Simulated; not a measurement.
# Lu2O6B2, BLYP: a self-consistent calculation at fixed positions

Program: an electronic-structure code (development build), plane waves with its own PAW datasets. The cell is strained, with displaced atoms. It was generated, and needn't be a real material.

## Input

Lengths are in Å, energies in eV and positions fractional. Keys for the starting density, mixing and convergence are left out.

```yaml
crystal:
  lattice:
    - [2.382074, 4.092106, 0.093943]
    - [-2.500281, 4.160352, 0.003821]
    - [-2.361797, 1.471586, 5.229369]
  atoms:
    - { symbol: Lu, position: [0.009757, 0.003517, 0.993329] }
    - { symbol: Lu, position: [0.489312, 0.996331, 0.499883] }
    - { symbol: O, position: [0.989649, 0.771102, 0.747746] }
    - { symbol: O, position: [0.240474, 0.220377, 0.754194] }
    - { symbol: O, position: [0.520153, 0.499093, 0.752511] }
    - { symbol: O, position: [0.016776, 0.230274, 0.252317] }
    - { symbol: O, position: [0.758883, 0.754905, 0.261788] }
    - { symbol: O, position: [0.485793, 0.490546, 0.241993] }
    - { symbol: B, position: [0.258606, 0.500906, 0.73404] }
    - { symbol: B, position: [0.733789, 0.511779, 0.244321] }
kpoints:
  mp_grid: { grid: [5, 5, 4], shift: [0.0, 0.5, 0.5] }
magnetization:
  spin_polarized: false
scf:
  occupations: { method: cold, width: 0.0184 }
  lower_state_search: "off"
hamiltonian:
  pseudopotentials: { kind: paw }
  xc: blyp
basis:
  ecutwfc: 420
```

## Result

- Free energy: -33255.4006 eV per cell, -3325.5401 eV per atom (its zero depends on the PAW datasets)
- Energy extrapolated to zero smearing: -33255.4006 eV per cell
- Valence electrons: 92
- k-points at the start of the run: 50
- Spin: not polarised

Electrons near each atom are the smooth valence density's integral over a sphere (radii in Å: Lu 1.40, O 0.95, B 1.15). The spheres may overlap, only waves up to 11 Å⁻¹ are summed, and the values aren't ionic charges.

| Atom | Electrons |
|---|---|
| Lu 1 | 23.18 |
| Lu 2 | 23.10 |
| O 3 | 5.96 |
| O 4 | 6.02 |
| O 5 | 6.09 |
| O 6 | 5.97 |
| O 7 | 6.04 |
| O 8 | 6.09 |
| B 9 | 6.22 |
| B 10 | 6.62 |

Long-wave Fourier components of the smooth valence density, as the integral over the cell of the density times exp(-iG·r), in electrons:

| h k l | d, Å | Re | Im |
|---|---|---|---|
| 0 0 1 | 5.254 | -0.20 | 0.85 |
| 0 1 1 | 4.085 | -0.47 | 0.24 |
| 1 0 0 | 4.055 | 0.43 | -2.55 |
| 1 1 0 | 3.966 | 0.68 | -4.11 |
| 0 1 0 | 3.775 | 27.5 | -0.11 |
| 1 1 1 | 3.691 | 28.4 | 1.18 |
| 1 0 -1 | 3.604 | 26.0 | -1.16 |
| 1 0 1 | 2.922 | 42.9 | 0.58 |
| 0 1 2 | 2.862 | 42.2 | 2.25 |
| 1 1 -1 | 2.815 | 41.7 | -1.11 |
| 0 0 2 | 2.627 | 4.68 | 1.63 |
| 0 1 -1 | 2.558 | -0.08 | -2.43 |
| 1 1 2 | 2.535 | -0.07 | -1.95 |
| 1 0 -2 | 2.458 | 0.07 | -3.49 |

This state isn't known to be the ground state.
